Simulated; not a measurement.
# MgPdEu, a composed functional: a self-consistent calculation at fixed positions

Program: an electronic-structure code (development build), plane waves with its own PAW datasets. The system is an isolated atom, molecule or cluster in a periodic box.

## Input

Lengths are in Å, energies in eV and positions fractional. Keys for the starting density, mixing and convergence are left out.

```yaml
crystal:
  lattice:
    - [15.890163, 0.0, 0.0]
    - [0.0, 15.890163, 0.0]
    - [0.0, 0.0, 15.890163]
  atoms:
    - { symbol: Mg, position: [0.5, 0.5, 0.5] }
    - { symbol: Pd, position: [0.541206631, 0.636119079, 0.401381008], spin: 1 }
    - { symbol: Eu, position: [0.655410529, 0.636119079, 0.56149827], spin: 7 }
kpoints:
  mp_grid: { grid: [1, 1, 1], shift: [0, 0, 0] }
magnetization:
  spin_polarized: true
scf:
  occupations: { method: fermi_dirac }
hamiltonian:
  pseudopotentials: { kind: paw }
  xc: { exchange: pbe, correlation: pbe, exx: { coeff: 0.419 } }
basis:
  ecutwfc: 420
```

## Result

- Free energy: -17664.5866 eV per cell, -5888.1955 eV per atom (its zero depends on the PAW datasets)
- Energy extrapolated to zero smearing: -17664.5866 eV per cell
- Valence electrons: 45
- k-points at the start of the run: 1
- Spin: collinear
- Total spin moment of the cell: about 9.0 μB

Electrons near each atom are the smooth valence density's integral over a sphere (radii in Å: Mg 1.40, Pd 1.40, Eu 1.40). The spheres may overlap, only waves up to 11 Å⁻¹ are summed, and the values aren't ionic charges. The spin moments are the program's own, from other spheres that don't overlap.

| Atom | Electrons | Spin moment, μB |
|---|---|---|
| Mg 1 | 8.72 | 0.10 |
| Pd 2 | 17.16 | 0.06 |
| Eu 3 | 14.75 | 7.11 |

Long-wave Fourier components of the smooth valence density, as its integral over the cell times exp(-iG·r), in electrons:

| h k l | d, Å | Re | Im |
|---|---|---|---|
| 0 0 1 | 15.890 | -39.5 | -4.24 |
| 0 1 0 | 15.890 | -32.3 | 25.8 |
| 1 0 0 | 15.890 | -36.3 | 18.1 |
| 0 1 1 | 11.236 | 31.9 | -19.2 |
| 0 1 -1 | 11.236 | 25.4 | -24.7 |
| 1 0 1 | 11.236 | 29.5 | -9.36 |
| 1 0 -1 | 11.236 | 34.1 | -22.4 |
| 1 1 0 | 11.236 | 13.4 | -31.2 |
| 1 -1 0 | 11.236 | 40.0 | 7.93 |
| 1 1 1 | 9.174 | -15.5 | 20.7 |
| 1 1 -1 | 9.174 | -8.63 | 32.4 |
| 1 -1 1 | 9.174 | -29.0 | -8.71 |
| 1 -1 -1 | 9.174 | -41.7 | -3.67 |
| 0 0 2 | 7.945 | 25.7 | 5.55 |

A later search on this cell and these settings reached a state 33 meV per atom lower, so the state above isn't the ground state.
